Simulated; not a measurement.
# Ni6V2, PBE: a self-consistent calculation at fixed positions

Program: an electronic-structure code (development build), plane waves with its own PAW datasets. The cell is strained, with displaced atoms. It was generated, and needn't be a real material.

## Input

Lengths are in Å, energies in eV and positions fractional. Keys for the starting density, mixing and convergence are left out.

```yaml
crystal:
  lattice:
    - [-1.809437, 5.035015, 3.472672]
    - [3.43889, -0.082735, 0.033447]
    - [1.643966, 1.662339, -3.530263]
  atoms:
    - { symbol: Ni, position: [0.224959, 0.522625, 0.17727] }
    - { symbol: Ni, position: [0.747996, 0.518002, 0.779588] }
    - { symbol: V, position: [0.983425, 0.998503, 0.980062] }
    - { symbol: V, position: [0.493404, 0.068825, 0.495123] }
    - { symbol: Ni, position: [0.35464, 0.294687, 0.836443] }
    - { symbol: Ni, position: [0.897044, 0.214069, 0.429806] }
    - { symbol: Ni, position: [0.146526, 0.745599, 0.631864] }
    - { symbol: Ni, position: [0.6053, 0.775321, 0.13467] }
kpoints:
  mp_grid: { grid: [3, 6, 5], shift: [0.5, 0.5, 0.5] }
magnetization:
  spin_polarized: false
scf:
  occupations: { method: fermi_dirac }
  lower_state_search: "off"
hamiltonian:
  pseudopotentials: { kind: paw }
  xc: pbe
basis:
  ecutwfc: 420
```

## Result

- Free energy: -40862.6559 eV per cell, -5107.8320 eV per atom (its zero depends on the PAW datasets)
- Energy extrapolated to zero smearing: -40862.5671 eV per cell
- Valence electrons: 134
- k-points at the start of the run: 45
- Spin: not polarised

Electrons near each atom are the smooth valence density's integral over a sphere (radii in Å: Ni 1.38, V 1.40). The spheres may overlap, only waves up to 11 Å⁻¹ are summed, and the values aren't ionic charges.

| Atom | Electrons |
|---|---|
| Ni 1 | 18.63 |
| Ni 2 | 18.40 |
| V 3 | 13.19 |
| V 4 | 12.80 |
| Ni 5 | 18.58 |
| Ni 6 | 18.39 |
| Ni 7 | 18.73 |
| Ni 8 | 18.25 |

Long-wave Fourier components of the smooth valence density, as the integral over the cell of the density times exp(-iG·r), in electrons:

| h k l | d, Å | Re | Im |
|---|---|---|---|
| 1 0 0 | 6.009 | 2.41 | -5.26 |
| 0 0 1 | 3.881 | 3.33 | 8.54 |
| 1 0 -1 | 3.532 | -10.9 | -4.20 |
| 0 1 0 | 3.112 | -10.1 | 0.73 |
| 1 -1 -1 | 3.067 | -11.6 | 0.61 |
| 1 -1 0 | 3.061 | 1.21 | 7.99 |
| 1 0 1 | 3.043 | -7.94 | -0.76 |
| 2 0 0 | 3.005 | -10.1 | -2.21 |
| 0 1 1 | 2.927 | -5.04 | 2.79 |
| 2 0 -1 | 2.588 | 0.63 | 4.47 |
| 2 -1 -1 | 2.571 | 8.05 | -12.0 |
| 1 1 0 | 2.539 | 1.84 | 5.00 |
| 2 -1 0 | 2.457 | -7.91 | 10.4 |
| 1 1 1 | 2.341 | -11.9 | 6.11 |

This state isn't known to be the ground state. Spin polarisation was switched off, and a magnetic state may lie much lower.
